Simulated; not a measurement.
# Se2H2Ca2, BLYP: a self-consistent calculation at fixed positions

Program: an electronic-structure code (development build), plane waves with its own PAW datasets. The cell is a known structure type with other elements put in, then strained and with its atoms displaced. It was generated, and needn't be a real material.

## Input

Lengths are in Å, energies in eV and positions fractional. Keys for the starting density, mixing and convergence are left out.

```yaml
crystal:
  lattice:
    - [3.82414, -0.073385, 0.026596]
    - [-0.073385, 3.881898, 0.158473]
    - [0.047304, 0.281862, 6.9359]
  atoms:
    - { symbol: Se, position: [0.174517, 0.307258, 0.612696] }
    - { symbol: Se, position: [0.734948, 0.777626, 0.334025] }
    - { symbol: H, position: [0.657079, 0.210338, 0.978362] }
    - { symbol: H, position: [0.247081, 0.77453, 0.013197] }
    - { symbol: Ca, position: [0.261829, 0.221577, 0.198106] }
    - { symbol: Ca, position: [0.749716, 0.745974, 0.772316] }
kpoints:
  mp_grid: { grid: [5, 5, 3], shift: [0.5, 0.5, 0.5] }
magnetization:
  spin_polarized: false
scf:
  occupations: { method: fermi_dirac }
  lower_state_search: "off"
hamiltonian:
  pseudopotentials: { kind: paw }
  xc: blyp
total_charge: 2
basis:
  ecutwfc: 420
```

## Result

- Free energy: -14655.8908 eV per cell, -2442.6485 eV per atom (its zero depends on the PAW datasets)
- Energy extrapolated to zero smearing: -14655.8107 eV per cell
- Valence electrons: 52
- k-points at the start of the run: 38
- Spin: not polarised

Electrons near each atom are the smooth valence density's integral over a sphere (radii in Å: Se 1.40, H 0.66, Ca 1.40). The spheres may overlap, only waves up to 11 Å⁻¹ are summed, and the values aren't ionic charges.

| Atom | Electrons |
|---|---|
| Se 1 | 14.64 |
| Se 2 | 14.63 |
| H 3 | 0.56 |
| H 4 | 0.55 |
| Ca 5 | 8.45 |
| Ca 6 | 8.36 |

Long-wave Fourier components of the smooth valence density, as its integral over the cell times exp(-iG·r), in electrons:

| h k l | d, Å | Re | Im |
|---|---|---|---|
| 0 0 1 | 6.918 | -12.7 | -2.73 |
| 0 1 0 | 3.870 | -0.87 | 0.69 |
| 1 0 0 | 3.822 | 3.54 | 1.16 |
| 0 1 1 | 3.502 | 8.08 | -4.27 |
| 0 0 2 | 3.459 | -13.5 | -3.39 |
| 1 0 1 | 3.368 | 0.57 | 5.61 |
| 1 0 -1 | 3.323 | -8.61 | -3.94 |
| 0 1 -1 | 3.266 | -2.58 | 6.93 |
| 1 -1 0 | 2.774 | 25.8 | 8.57 |
| 0 1 2 | 2.691 | -23.7 | -2.74 |
| 1 1 0 | 2.668 | -28.8 | -0.61 |
| 1 -1 -1 | 2.617 | -5.16 | -3.96 |
| 1 0 2 | 2.585 | -20.6 | -12.2 |
| 1 1 1 | 2.548 | 11.8 | 2.47 |

This state isn't known to be the ground state.
